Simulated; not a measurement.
# NaF11Cd2Ni, a composed functional: a self-consistent calculation at fixed positions

Program: an electronic-structure code (development build), plane waves with its own PAW datasets. The cell is a crystal's, with a point defect. It was generated, and needn't be a real material.

## Input

Lengths are in Å, energies in eV and positions fractional. Keys for the starting density, mixing and convergence are left out.

```yaml
crystal:
  lattice:
    - [4.590976, 3.516354, 0.050763]
    - [4.620353, -3.555977, -0.021212]
    - [3.461169, -0.089408, -7.235058]
  atoms:
    - { symbol: Na, position: [0.012558, 0.994273, 0.003644] }
    - { symbol: F, position: [0.975884, 0.00634, 0.49507] }
    - { symbol: Cd, position: [0.516982, 0.488224, 0.765277] }
    - { symbol: Cd, position: [0.498871, 0.496441, 0.22844] }
    - { symbol: F, position: [0.498582, 0.49282, 0.510253] }
    - { symbol: F, position: [0.352995, 0.658337, 0.99819] }
    - { symbol: F, position: [0.680128, 0.334252, 0.996617] }
    - { symbol: F, position: [0.251656, 0.249296, 0.33376] }
    - { symbol: F, position: [0.745624, 0.737641, 0.664085] }
    - { symbol: F, position: [0.276232, 0.260324, 0.884217] }
    - { symbol: F, position: [0.724077, 0.737194, 0.111793] }
    - { symbol: F, position: [0.216007, 0.810659, 0.693457] }
    - { symbol: Ni, position: [0.186863, 0.782959, 0.30765] }
    - { symbol: F, position: [0.775919, 0.192373, 0.312224] }
    - { symbol: F, position: [0.816796, 0.225056, 0.689896] }
kpoints:
  mp_grid: { grid: [4, 4, 3], shift: [0.0, 0.0, 0.5] }
magnetization:
  spin_polarized: false
scf:
  occupations: { method: fermi_dirac }
  lower_state_search: "off"
hamiltonian:
  pseudopotentials: { kind: paw }
  xc: { exchange: r2scan, correlation: pbe }
total_charge: 1
basis:
  ecutwfc: 500
```

## Result

- Free energy: -32758.2943 eV per cell, -2183.8863 eV per atom (its zero depends on the PAW datasets)
- Energy extrapolated to zero smearing: -32758.0375 eV per cell
- Valence electrons: 143
- k-points at the start of the run: 26
- Spin: not polarised

Electrons near each atom are the smooth valence density's integral over a sphere (radii in Å: Na 1.40, F 0.96, Cd 1.40, Ni 1.38). The spheres may overlap, only waves up to 11 Å⁻¹ are summed, and the values aren't ionic charges.

| Atom | Electrons |
|---|---|
| Na 1 | 8.25 |
| F 2 | 6.37 |
| Cd 3 | 18.93 |
| Cd 4 | 19.07 |
| F 5 | 6.63 |
| F 6 | 6.67 |
| F 7 | 6.64 |
| F 8 | 6.55 |
| F 9 | 6.53 |
| F 10 | 6.65 |
| F 11 | 6.67 |
| F 12 | 6.47 |
| Ni 13 | 16.75 |
| F 14 | 6.51 |
| F 15 | 6.50 |

Long-wave Fourier components of the smooth valence density, as its integral over the cell times exp(-iG·r), in electrons:

| h k l | d, Å | Re | Im |
|---|---|---|---|
| 0 0 1 | 7.245 | 2.64 | -8.73 |
| 1 0 0 | 5.392 | -24.4 | -6.04 |
| 0 1 0 | 5.386 | -25.7 | 6.96 |
| 0 1 1 | 5.096 | 0.95 | -5.43 |
| 1 0 1 | 4.998 | -19.8 | -1.62 |
| 1 1 1 | 4.547 | 2.43 | -10.8 |
| 1 1 0 | 4.161 | 71.4 | 0.35 |
| 1 0 -1 | 3.867 | 3.81 | 5.54 |
| 0 1 -1 | 3.820 | -12.9 | 0.77 |
| 0 0 2 | 3.623 | -25.8 | 4.32 |
| 1 1 2 | 3.602 | -24.7 | 3.22 |
| 1 -1 0 | 3.535 | 38.8 | -7.60 |
| 0 1 2 | 3.521 | 39.3 | -1.45 |
| 1 0 2 | 3.455 | 46.6 | 9.80 |

This state isn't known to be the ground state.
